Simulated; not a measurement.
# B2La, a composed functional: a self-consistent calculation at fixed positions

Program: an electronic-structure code (development build), plane waves with its own PAW datasets. The cell is a known structure type with other elements put in, then strained and with its atoms displaced. It was generated, and needn't be a real material.

## Input

Lengths are in Å, energies in eV and positions fractional. Keys for the starting density, mixing and convergence are left out.

```yaml
crystal:
  lattice:
    - [3.592539, 0.059333, 0.039241]
    - [-1.744885, 3.338166, 0.097939]
    - [0.037377, 0.129297, 3.700178]
  atoms:
    - { symbol: B, position: [0.401354, 0.696105, 0.508976] }
    - { symbol: B, position: [0.711419, 0.403041, 0.551782] }
    - { symbol: La, position: [0.954821, 0.942522, 0.993045] }
kpoints:
  mp_grid: { grid: [6, 5, 5], shift: [0.5, 0.5, 0.5] }
magnetization:
  spin_polarized: false
scf:
  occupations: { method: fermi_dirac }
  lower_state_search: "off"
hamiltonian:
  pseudopotentials: { kind: paw }
  xc: { exchange: { pbe: 0.51, slater: 0.49 }, correlation: pbe }
basis:
  ecutwfc: 420
```

## Result

- Free energy: -6434.2272 eV per cell, -2144.7424 eV per atom (its zero depends on the PAW datasets)
- Energy extrapolated to zero smearing: -6434.1911 eV per cell
- Valence electrons: 17
- k-points at the start of the run: 75
- Spin: not polarised

Electrons near each atom are the smooth valence density's integral over a sphere (radii in Å: B 1.15, La 1.40). The spheres may overlap, only waves up to 11 Å⁻¹ are summed, and the values aren't ionic charges.

| Atom | Electrons |
|---|---|
| B 1 | 2.65 |
| B 2 | 2.63 |
| La 3 | 8.46 |

Long-wave Fourier components of the smooth valence density, as its integral over the cell times exp(-iG·r), in electrons:

| h k l | d, Å | Re | Im |
|---|---|---|---|
| 0 0 1 | 3.693 | 2.08 | 0.95 |
| 0 1 0 | 3.360 | 2.65 | 2.34 |
| 1 0 0 | 3.208 | 2.71 | 1.88 |
| 1 -1 0 | 3.127 | 3.41 | -0.29 |
| 0 1 1 | 2.576 | 3.97 | 0.41 |
| 1 0 1 | 2.485 | 3.24 | 0.42 |
| 1 -1 -1 | 2.405 | 2.74 | -0.25 |
| 0 1 -1 | 2.404 | 3.16 | 0.63 |
| 1 -1 1 | 2.369 | 3.07 | -0.28 |
| 1 0 -1 | 2.364 | 3.40 | 0.36 |
| 1 1 0 | 1.927 | 1.48 | 0.23 |
| 1 -2 0 | 1.875 | 1.44 | -0.30 |
| 0 0 2 | 1.846 | 1.38 | -0.10 |
| 2 -1 0 | 1.795 | 1.13 | 0.02 |

This state isn't known to be the ground state.
